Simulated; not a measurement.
# PbS, a composed functional: a self-consistent calculation at fixed positions

Program: an electronic-structure code (development build), plane waves with its own PAW datasets. The cell matches entry 9008694 of the Crystallography Open Database, at 0.961 times its volume per atom.

## Input

Lengths are in Å, energies in eV and positions fractional. Keys for the starting density, mixing and convergence are left out.

```yaml
crystal:
  lattice:
    - [0.0, 2.92882395, 2.92882395]
    - [2.92882395, 0.0, 2.92882395]
    - [2.92882395, 2.92882395, 0.0]
  atoms:
    - { symbol: Pb, position: [0.0, 0.0, 0.0] }
    - { symbol: S, position: [0.5, 0.5, 0.5] }
kpoints:
  mp_grid: { grid: [5, 5, 5], shift: [0.0, 0.0, 0.0] }
magnetization:
  spin_polarized: false
scf:
  occupations: { method: fermi_dirac, width: 0.0269 }
  lower_state_search: "off"
hamiltonian:
  pseudopotentials: { kind: paw }
  xc: { exchange: b88, correlation: pbe }
basis:
  ecutwfc: 420
```

## Result

- Free energy: -12856.6319 eV per cell, -6428.3160 eV per atom (its zero depends on the PAW datasets)
- Energy extrapolated to zero smearing: -12856.6319 eV per cell
- Valence electrons: 20
- k-points at the start of the run: 10
- Spin: not polarised

Electrons near each atom are the smooth valence density's integral over a sphere (radii in Å: Pb 1.40, S 1.32). The spheres may overlap, only waves up to 11 Å⁻¹ are summed, and the values aren't ionic charges.

| Atom | Electrons |
|---|---|
| Pb 1 | 11.89 |
| S 2 | 5.28 |

Long-wave Fourier components of the smooth valence density, as its integral over the cell times exp(-iG·r), in electrons:

| h k l | d, Å | Re | Im |
|---|---|---|---|
| 0 0 1 | 3.382 | 5.14 | 0.00 |
| 0 1 0 | 3.382 | 5.14 | 0.00 |
| 1 0 0 | 3.382 | 5.14 | 0.00 |
| 1 1 1 | 3.382 | 5.14 | 0.00 |
| 0 1 1 | 2.929 | 9.83 | 0.00 |
| 1 0 1 | 2.929 | 9.83 | 0.00 |
| 1 1 0 | 2.929 | 9.83 | 0.00 |
| 0 1 -1 | 2.071 | 5.47 | 0.00 |
| 1 0 -1 | 2.071 | 5.47 | 0.00 |
| 1 1 2 | 2.071 | 5.47 | 0.00 |
| 1 2 1 | 2.071 | 5.47 | 0.00 |
| 1 -1 0 | 2.071 | 5.47 | 0.00 |
| 2 1 1 | 2.071 | 5.47 | 0.00 |
| 0 1 2 | 1.766 | 3.03 | 0.00 |

This state isn't known to be the ground state.
